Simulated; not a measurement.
# Zr2, a composed functional: a self-consistent calculation at fixed positions

Program: an electronic-structure code (development build), plane waves with its own PAW datasets. The cell is a known structure type with other elements put in, then strained and with its atoms displaced. It was generated, and needn't be a real material.

## Input

Lengths are in Å, energies in eV and positions fractional. Keys for the starting density, mixing and convergence are left out.

```yaml
crystal:
  lattice:
    - [1.587367, 2.693468, 0.037774]
    - [-1.570779, 2.683891, 0.022701]
    - [0.023847, 0.055243, 4.814118]
  atoms:
    - { symbol: Zr, position: [0.417433, 0.300173, 0.225761] }
    - { symbol: Zr, position: [0.729646, 0.683566, 0.749391] }
kpoints:
  mp_grid: { grid: [7, 7, 4], shift: [0.0, 0.5, 0.5] }
magnetization:
  spin_polarized: false
scf:
  occupations: { method: fermi_dirac, width: 0.0334 }
  lower_state_search: "off"
hamiltonian:
  pseudopotentials: { kind: paw }
  xc: { exchange: rpw86, correlation: pbe }
basis:
  ecutwfc: 420
```

## Result

- Free energy: -8445.6914 eV per cell, -4222.8457 eV per atom (its zero depends on the PAW datasets)
- Energy extrapolated to zero smearing: -8445.6893 eV per cell
- Valence electrons: 24
- k-points at the start of the run: 98
- Spin: not polarised

Electrons near each atom are the smooth valence density's integral over a sphere (radii in Å: Zr 1.40). The spheres may overlap, only waves up to 11 Å⁻¹ are summed, and the values aren't ionic charges.

| Atom | Electrons |
|---|---|
| Zr 1 | 10.28 |
| Zr 2 | 10.28 |

Long-wave Fourier components of the smooth valence density, as its integral over the cell times exp(-iG·r), in electrons:

| h k l | d, Å | Re | Im |
|---|---|---|---|
| 0 0 1 | 4.813 | 1.33 | 0.10 |
| 1 0 0 | 2.730 | -5.26 | 2.62 |
| 0 1 0 | 2.716 | -3.77 | -0.19 |
| 1 1 0 | 2.688 | -5.46 | 2.38 |
| 0 0 2 | 2.406 | -8.56 | -1.35 |
| 1 0 1 | 2.395 | -6.99 | 2.82 |
| 1 1 1 | 2.370 | 6.18 | -2.14 |
| 0 1 1 | 2.369 | -8.08 | -1.05 |
| 0 1 -1 | 2.362 | 7.64 | -0.21 |
| 1 0 -1 | 2.355 | 5.67 | -3.40 |
| 1 1 -1 | 2.325 | -6.25 | 3.32 |
| 1 0 2 | 1.823 | 2.22 | -0.70 |
| 1 1 2 | 1.813 | 3.47 | -0.91 |
| 0 1 2 | 1.804 | 1.17 | 0.25 |

This state isn't known to be the ground state.
